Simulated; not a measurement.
# Cs2Ni2Br6, PBE +U: a self-consistent calculation at fixed positions

Program: an electronic-structure code (development build), plane waves with its own PAW datasets. The cell is a slab in vacuum. It was generated, and needn't be a real material.

## Input

Lengths are in Å, energies in eV and positions fractional. Keys for the starting density, mixing and convergence are left out.

```yaml
crystal:
  lattice:
    - [6.274018, 0.0, 0.0]
    - [-0.000417, 7.515989, 0.0]
    - [0.0, 0.0, 22.64571832]
  atoms:
    - { symbol: Cs, position: [0.733791, 0.151786, 0.61534653] }
    - { symbol: Cs, position: [0.258374, 0.634274, 0.52116322] }
    - { symbol: Ni, position: [0.055014, 0.11008, 0.42621807], spin: 2.0 }
    - { symbol: Ni, position: [0.499644, 0.125798, 0.42810275], spin: -2.0 }
    - { symbol: Br, position: [0.253407, 0.107448, 0.51987315] }
    - { symbol: Br, position: [0.712193, 0.868056, 0.47246074] }
    - { symbol: Br, position: [0.239409, 0.875662, 0.37534689] }
    - { symbol: Br, position: [0.74999, 0.612669, 0.62465311] }
    - { symbol: Br, position: [0.238626, 0.342822, 0.38629747] }
    - { symbol: Br, position: [0.774066, 0.354052, 0.47469581] }
kpoints:
  mp_grid: { grid: [3, 3, 1], shift: [0.5, 0.0, 0.0] }
magnetization:
  spin_polarized: true
scf:
  occupations: { method: fermi_dirac }
hamiltonian:
  pseudopotentials: { kind: paw }
  xc: pbe
  hubbard:
    sites: [{ species: Ni, l: d, u_eff: 4.56 }]
    projectors: all-electron-ortho-atomic
efield:
  axis: 3
  dipole_correction: true
basis:
  ecutwfc: 420
```

## Result

- Free energy: -39725.8848 eV per cell, -3972.5885 eV per atom (its zero depends on the PAW datasets)
- Energy extrapolated to zero smearing: -39725.8792 eV per cell
- Valence electrons: 96
- k-points at the start of the run: 5
- Spin: collinear
- Total spin moment of the cell: about 0.0 μB

Electrons near each atom are the smooth valence density's integral over a sphere (radii in Å: Cs 1.40, Ni 1.38, Br 1.40). The spheres may overlap, only waves up to 11 Å⁻¹ are summed, and the values aren't ionic charges. The spin moments are the program's own, from other spheres that don't overlap.

| Atom | Electrons | Spin moment, μB |
|---|---|---|
| Cs 1 | 6.68 | 0.00 |
| Cs 2 | 6.68 | 0.00 |
| Ni 3 | 17.24 | 1.53 |
| Ni 4 | 16.99 | -1.57 |
| Br 5 | 6.14 | 0.01 |
| Br 6 | 6.05 | -0.03 |
| Br 7 | 6.06 | 0.01 |
| Br 8 | 6.05 | 0.00 |
| Br 9 | 6.16 | 0.03 |
| Br 10 | 6.05 | -0.01 |

Long-wave Fourier components of the smooth valence density, as the integral over the cell of the density times exp(-iG·r), in electrons:

| h k l | d, Å | Re | Im |
|---|---|---|---|
| 0 0 1 | 22.646 | -82.8 | -14.8 |
| 0 0 2 | 11.323 | 50.1 | 26.6 |
| 0 0 3 | 7.549 | -13.8 | -33.0 |
| 0 1 0 | 7.516 | 25.5 | -23.9 |
| 0 1 1 | 7.133 | -32.5 | 8.61 |
| 0 1 -1 | 7.133 | -13.2 | 34.0 |
| 1 0 0 | 6.274 | -1.83 | -5.57 |
| 0 1 2 | 6.262 | 32.6 | 7.28 |
| 0 1 -2 | 6.262 | -1.88 | -35.3 |
| 1 0 1 | 6.046 | -13.5 | 4.63 |
| 1 0 -1 | 6.046 | 17.2 | 5.99 |
| 0 0 4 | 5.661 | -11.8 | 32.4 |
| 1 0 2 | 5.488 | 18.8 | -3.65 |
| 1 0 -2 | 5.488 | -22.3 | -5.20 |

This state isn't known to be the ground state.
